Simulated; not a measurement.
# Co2Cs2S4, PBEsol +U with spin-orbit coupling: a self-consistent calculation at fixed positions

Program: an electronic-structure code (development build), plane waves with its own PAW datasets. The cell is a known structure type with other elements put in, then strained and with its atoms displaced. It was generated, and needn't be a real material.

## Input

Lengths are in Å, energies in eV and positions fractional. Keys for the starting density, mixing and convergence are left out.

```yaml
crystal:
  lattice:
    - [3.469943, 5.652672, 0.017143]
    - [3.455864, -5.64396, -0.00299]
    - [1.968471, -0.006231, -4.885019]
  atoms:
    - { symbol: Co, position: [0.999054, 0.004475, 0.755102], spin: 3, spin_axis: [0.37376, -0.00118, -0.92753] }
    - { symbol: Co, position: [0.001105, 0.995462, 0.241187], spin: -3, spin_axis: [0.37376, -0.00118, -0.92753] }
    - { symbol: Cs, position: [0.358082, 0.65368, 0.764488] }
    - { symbol: Cs, position: [0.656829, 0.357279, 0.269937] }
    - { symbol: S, position: [0.288383, 0.074092, 0.939185] }
    - { symbol: S, position: [0.918596, 0.690587, 0.586369] }
    - { symbol: S, position: [0.709495, 0.931422, 0.059353] }
    - { symbol: S, position: [0.085778, 0.316543, 0.409322] }
kpoints:
  mp_grid: { grid: [3, 3, 4], shift: [0.5, 0.0, 0.0] }
magnetization:
  noncollinear: true
  spin_orbit: true
scf:
  occupations: { method: fermi_dirac }
hamiltonian:
  pseudopotentials: { kind: paw_fr }
  xc: pbesol
  hubbard:
    projectors: all-electron-ortho-atomic
    sites: [{ species: Co, l: d, u_eff: 6.2 }]
basis:
  ecutwfc: 420
```

## Result

- Free energy: -24903.8467 eV per cell, -3112.9808 eV per atom (its zero depends on the PAW datasets)
- Energy extrapolated to zero smearing: -24903.8002 eV per cell
- Valence electrons: 76
- k-points at the start of the run: 36
- Spin: spinor wavefunctions
- Total spin moment of the cell: about (0.4, 1.6, 0.7) μB

Electrons near each atom are the smooth valence density's integral over a sphere (radii in Å: Co 1.39, Cs 1.40, S 1.32). The spheres may overlap, only waves up to 11 Å⁻¹ are summed, and the values aren't ionic charges. The spin moments are the program's own, under a smooth weight round each atom that overlaps its neighbours', so an atom can show some of a neighbour's spin and they needn't add up to the total.

| Atom | Electrons | Spin moment (x, y, z), μB |
|---|---|---|
| Co 1 | 17.12 | -0.43, -1.73, -0.77 |
| Co 2 | 17.11 | 0.54, 2.08, 0.91 |
| Cs 3 | 6.73 | 0.00, 0.01, 0.01 |
| Cs 4 | 6.72 | 0.00, 0.01, 0.00 |
| S 5 | 5.55 | 0.07, 0.29, 0.12 |
| S 6 | 5.35 | 0.06, 0.24, 0.10 |
| S 7 | 5.51 | 0.04, 0.16, 0.07 |
| S 8 | 5.32 | 0.05, 0.20, 0.09 |

Eigenvalues of the Hubbard occupation matrices (spin and orbital together):

- Co 1 3d: 0.20 0.23 0.32 0.94 0.96 0.97 0.97 0.98 0.99 0.99
- Co 2 3d: 0.12 0.14 0.66 0.77 0.86 0.97 0.98 0.99 0.99 1.00

Long-wave Fourier components of the smooth valence density, as its integral over the cell times exp(-iG·r), in electrons:

| h k l | d, Å | Re | Im |
|---|---|---|---|
| 1 -1 0 | 5.648 | 30.1 | 0.09 |
| 1 0 0 | 5.596 | 29.1 | 0.21 |
| 0 1 0 | 5.579 | 27.9 | 0.20 |
| 0 0 1 | 4.889 | 1.81 | -0.02 |
| 0 1 1 | 4.464 | 0.87 | 1.14 |
| 1 0 1 | 4.462 | 2.26 | -1.27 |
| 1 -1 -1 | 3.703 | 4.59 | 0.73 |
| 1 -1 1 | 3.690 | -0.98 | 1.17 |
| 1 1 1 | 3.310 | 1.84 | 0.05 |
| 2 -1 0 | 3.254 | 30.1 | -0.64 |
| 1 -2 0 | 3.244 | 30.1 | 0.07 |
| 1 1 0 | 3.215 | 24.3 | -0.35 |
| 1 0 -1 | 3.206 | -10.3 | -0.33 |
| 0 1 -1 | 3.198 | 14.6 | 0.09 |

This state isn't known to be the ground state.
